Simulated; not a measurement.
# SeRb2Cl6, PBE with spin-orbit coupling: a self-consistent calculation at fixed positions

Program: an electronic-structure code (development build), plane waves with its own PAW datasets. The cell is strained, with displaced atoms. It was generated, and needn't be a real material.

## Input

Lengths are in Å, energies in eV and positions fractional. Keys for the starting density, mixing and convergence are left out.

```yaml
crystal:
  lattice:
    - [-0.026451, 5.127752, 5.070862]
    - [5.177411, -0.041798, 5.086209]
    - [5.117969, 5.083656, 0.017645]
  atoms:
    - { symbol: Se, position: [0.003531, 0.01522, 0.963788] }
    - { symbol: Rb, position: [0.22704, 0.262404, 0.238161] }
    - { symbol: Rb, position: [0.721053, 0.752302, 0.720707] }
    - { symbol: Cl, position: [0.746522, 0.265478, 0.234552] }
    - { symbol: Cl, position: [0.25091, 0.717042, 0.222841] }
    - { symbol: Cl, position: [0.282464, 0.69312, 0.765892] }
    - { symbol: Cl, position: [0.810537, 0.249809, 0.729755] }
    - { symbol: Cl, position: [0.2469, 0.184573, 0.80571] }
    - { symbol: Cl, position: [0.7737, 0.714173, 0.251124] }
kpoints:
  mp_grid: { grid: [3, 3, 3], shift: [0.5, 0.5, 0.5] }
magnetization:
  noncollinear: true
  spin_orbit: true
scf:
  occupations: { method: gaussian, width: 0.1106 }
hamiltonian:
  pseudopotentials: { kind: paw_fr }
  xc: pbe
basis:
  ecutwfc: 420
```

## Result

- Free energy: -18490.8417 eV per cell, -2054.5380 eV per atom (its zero depends on the PAW datasets)
- Energy extrapolated to zero smearing: -18490.8417 eV per cell
- Valence electrons: 76
- k-points at the start of the run: 14
- Spin: spinor wavefunctions, with every site's spin moment under 0.01 μB

Electrons near each atom are the smooth valence density's integral over a sphere (radii in Å: Se 1.40, Rb 1.40, Cl 1.28). The spheres may overlap, only waves up to 11 Å⁻¹ are summed, and the values aren't ionic charges.

| Atom | Electrons |
|---|---|
| Se 1 | 14.88 |
| Rb 2 | 7.45 |
| Rb 3 | 7.44 |
| Cl 4 | 6.09 |
| Cl 5 | 6.16 |
| Cl 6 | 6.11 |
| Cl 7 | 6.24 |
| Cl 8 | 6.27 |
| Cl 9 | 6.15 |

Long-wave Fourier components of the smooth valence density, as the integral over the cell of the density times exp(-iG·r), in electrons:

| h k l | d, Å | Re | Im |
|---|---|---|---|
| 0 1 0 | 5.955 | 10.6 | -1.02 |
| 1 0 0 | 5.931 | 15.5 | -0.74 |
| 1 1 1 | 5.891 | 18.8 | 2.13 |
| 0 0 1 | 5.864 | 16.2 | 2.34 |
| 0 1 1 | 5.160 | 11.0 | 3.58 |
| 1 0 1 | 5.126 | 11.4 | -4.23 |
| 1 1 0 | 5.070 | 11.4 | -6.31 |
| 1 -1 0 | 3.667 | 13.4 | 4.26 |
| 1 2 1 | 3.628 | 13.1 | -1.29 |
| 1 1 2 | 3.607 | 12.2 | 4.70 |
| 2 1 1 | 3.606 | 13.3 | 5.52 |
| 1 0 -1 | 3.605 | 12.5 | -5.56 |
| 0 1 -1 | 3.604 | 13.2 | -8.03 |
| 0 2 1 | 3.124 | 13.0 | 0.68 |

This state isn't known to be the ground state.
